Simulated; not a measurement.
# Sr2F2Zn2Rb2, r2SCAN0: a self-consistent calculation at fixed positions

Program: an electronic-structure code (development build), plane waves with its own PAW datasets. The cell is a known structure type with other elements put in, at an estimated volume. It was generated, and needn't be a real material.

## Input

Lengths are in Å, energies in eV and positions fractional. Keys for the starting density, mixing and convergence are left out.

```yaml
crystal:
  lattice:
    - [4.468368, 0.0, 0.0]
    - [0.0, 4.468368, 0.0]
    - [0.0, 0.0, 9.98779]
  atoms:
    - { symbol: Sr, position: [0.25, 0.25, 0.3424] }
    - { symbol: Sr, position: [0.75, 0.75, 0.6576] }
    - { symbol: F, position: [0.25, 0.75, 0.5] }
    - { symbol: F, position: [0.75, 0.25, 0.5] }
    - { symbol: Zn, position: [0.25, 0.75, 0.0] }
    - { symbol: Zn, position: [0.75, 0.25, 0.0] }
    - { symbol: Rb, position: [0.75, 0.75, 0.1642] }
    - { symbol: Rb, position: [0.25, 0.25, 0.8358] }
kpoints:
  mp_grid: { grid: [3, 3, 1], shift: [0, 0, 0] }
magnetization:
  spin_polarized: false
scf:
  occupations: { method: fermi_dirac }
hamiltonian:
  pseudopotentials: { kind: paw }
  xc: r2scan0
basis:
  ecutwfc: 500
```

## Result

The hybrid ran on the mesh above. Its free energy and density were then corrected to a 4×4×2 mesh, by adding the change that an r2SCAN run showed between the two meshes.

- Free energy: -21931.4923 eV per cell, -2741.4365 eV per atom (its zero depends on the PAW datasets)
- Valence electrons: 76
- k-points at the start of the run: 3
- Spin: not polarised

Electrons near each atom are the smooth valence density's integral over a sphere (radii in Å: Sr 1.40, F 0.96, Zn 1.40, Rb 1.40). The spheres may overlap, only waves up to 11 Å⁻¹ are summed, and the values aren't ionic charges.

| Atom | Electrons |
|---|---|
| Sr 1 | 7.93 |
| Sr 2 | 7.93 |
| F 3 | 6.71 |
| F 4 | 6.71 |
| Zn 5 | 11.23 |
| Zn 6 | 11.23 |
| Rb 7 | 7.64 |
| Rb 8 | 7.64 |

Long-wave Fourier components of the smooth valence density, as its integral over the cell times exp(-iG·r), in electrons:

| h k l | d, Å | Re | Im |
|---|---|---|---|
| 0 0 1 | 9.988 | 8.02 | 0.00 |
| 0 0 2 | 4.994 | 22.4 | 0.00 |
| 0 1 1 | 4.079 | -0.70 | 0.00 |
| 0 1 -1 | 4.079 | 0.70 | 0.00 |
| 1 0 1 | 4.079 | -0.70 | 0.00 |
| 1 0 -1 | 4.079 | 0.70 | 0.00 |
| 0 1 2 | 3.330 | 17.4 | 0.00 |
| 0 1 -2 | 3.330 | -17.4 | 0.00 |
| 1 0 2 | 3.330 | 17.4 | 0.00 |
| 1 0 -2 | 3.330 | -17.4 | 0.00 |
| 0 0 3 | 3.329 | 6.64 | 0.00 |
| 1 1 0 | 3.160 | 10.2 | 0.00 |
| 1 -1 0 | 3.160 | -10.2 | 0.00 |
| 1 1 1 | 3.013 | 6.56 | 0.00 |

This state isn't known to be the ground state.
